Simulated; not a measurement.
# CdSc, PBE: a self-consistent calculation at fixed positions

Program: an electronic-structure code (development build), plane waves with its own PAW datasets. The cell is a known structure type with other elements put in, then strained and with its atoms displaced. It was generated, and needn't be a real material.

## Input

Lengths are in Å, energies in eV and positions fractional. Keys for the starting density, mixing and convergence are left out.

```yaml
crystal:
  lattice:
    - [3.464045, 6.7e-05, -0.00024]
    - [6.7e-05, 3.463996, -6.1e-05]
    - [-0.00024, -6.1e-05, 3.463958]
  atoms:
    - { symbol: Cd, position: [0.02753, 0.991873, 0.989717] }
    - { symbol: Sc, position: [0.417857, 0.478999, 0.48964] }
kpoints:
  mp_grid: { grid: [5, 5, 5], shift: [0.0, 0.0, 0.0] }
magnetization:
  spin_polarized: false
scf:
  occupations: { method: fermi_dirac }
  lower_state_search: "off"
hamiltonian:
  pseudopotentials: { kind: paw }
  xc: pbe
basis:
  ecutwfc: 420
```

## Result

- Free energy: -10390.5477 eV per cell, -5195.2738 eV per atom (its zero depends on the PAW datasets)
- Energy extrapolated to zero smearing: -10390.5107 eV per cell
- Valence electrons: 31
- k-points at the start of the run: 63
- Spin: not polarised

Electrons near each atom are the smooth valence density's integral over a sphere (radii in Å: Cd 1.40, Sc 1.40). The spheres may overlap, only waves up to 11 Å⁻¹ are summed, and the values aren't ionic charges.

| Atom | Electrons |
|---|---|
| Cd 1 | 18.96 |
| Sc 2 | 9.55 |

Long-wave Fourier components of the smooth valence density, as its integral over the cell times exp(-iG·r), in electrons:

| h k l | d, Å | Re | Im |
|---|---|---|---|
| 1 0 0 | 3.464 | 8.38 | -6.06 |
| 0 1 0 | 3.464 | 7.71 | -0.18 |
| 0 0 1 | 3.464 | 7.65 | 0.49 |
| 1 0 -1 | 2.450 | 15.7 | -0.44 |
| 1 1 0 | 2.450 | 15.5 | 1.73 |
| 0 1 -1 | 2.449 | 16.6 | 0.19 |
| 1 -1 0 | 2.449 | 15.9 | -0.60 |
| 0 1 1 | 2.449 | 16.4 | 2.33 |
| 1 0 1 | 2.449 | 15.7 | 1.60 |
| 1 1 -1 | 2.000 | 5.53 | -3.97 |
| 1 -1 -1 | 2.000 | 4.84 | -3.90 |
| 1 1 1 | 2.000 | 5.99 | -3.22 |
| 1 -1 1 | 2.000 | 5.30 | -3.24 |
| 2 0 0 | 1.732 | 8.75 | 0.27 |

This state isn't known to be the ground state.
